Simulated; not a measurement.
# YPd2Sn, HSE06: a self-consistent calculation at fixed positions

Program: an electronic-structure code (development build), plane waves with its own PAW datasets. The cell matches entry 1523933 of the Crystallography Open Database, at 1.033 times its volume per atom.

## Input

Lengths are in Å, energies in eV and positions fractional. Keys for the starting density, mixing and convergence are left out.

```yaml
crystal:
  lattice:
    - [0.0, 3.396503, 3.396503]
    - [3.396503, 0.0, 3.396503]
    - [3.396503, 3.396503, 0.0]
  atoms:
    - { symbol: "Y", position: [0.5, 0.5, 0.5] }
    - { symbol: Pd, position: [0.25, 0.25, 0.25] }
    - { symbol: Pd, position: [0.75, 0.75, 0.75] }
    - { symbol: Sn, position: [0.0, 0.0, 0.0] }
kpoints:
  mp_grid: { grid: [3, 3, 3], shift: [0, 0, 0] }
magnetization:
  spin_polarized: false
scf:
  occupations: { method: fermi_dirac }
hamiltonian:
  pseudopotentials: { kind: paw }
  xc: hse06
basis:
  ecutwfc: 420
```

## Result

The hybrid ran on the mesh above. Its free energy and density were then corrected to a 5×5×5 mesh, by adding the change that a PBE run showed between the two meshes.

- Free energy: -23834.1267 eV per cell, -5958.5317 eV per atom (its zero depends on the PAW datasets)
- Valence electrons: 61
- k-points at the start of the run: 4
- Spin: not polarised

Electrons near each atom are the smooth valence density's integral over a sphere (radii in Å: Y 1.40, Pd 1.40, Sn 1.40). The spheres may overlap, only waves up to 11 Å⁻¹ are summed, and the values aren't ionic charges.

| Atom | Electrons |
|---|---|
| Y 1 | 8.87 |
| Pd 2 | 17.35 |
| Pd 3 | 17.35 |
| Sn 4 | 12.28 |

Long-wave Fourier components of the smooth valence density, as its integral over the cell times exp(-iG·r), in electrons:

| h k l | d, Å | Re | Im |
|---|---|---|---|
| 0 1 0 | 3.922 | 3.16 | 0.00 |
| 1 0 0 | 3.922 | 3.16 | 0.00 |
| 1 1 1 | 3.922 | 3.16 | 0.00 |
| 0 0 1 | 3.922 | 3.16 | 0.00 |
| 0 1 1 | 3.397 | -10.7 | 0.00 |
| 1 0 1 | 3.397 | -10.7 | 0.00 |
| 1 1 0 | 3.397 | -10.7 | 0.00 |
| 0 1 -1 | 2.402 | 29.3 | 0.00 |
| 1 0 -1 | 2.402 | 29.3 | 0.00 |
| 1 1 2 | 2.402 | 29.3 | 0.00 |
| 1 2 1 | 2.402 | 29.3 | 0.00 |
| 1 -1 0 | 2.402 | 29.3 | 0.00 |
| 2 1 1 | 2.402 | 29.3 | 0.00 |
| 0 2 1 | 2.048 | 2.41 | 0.00 |

This state isn't known to be the ground state.
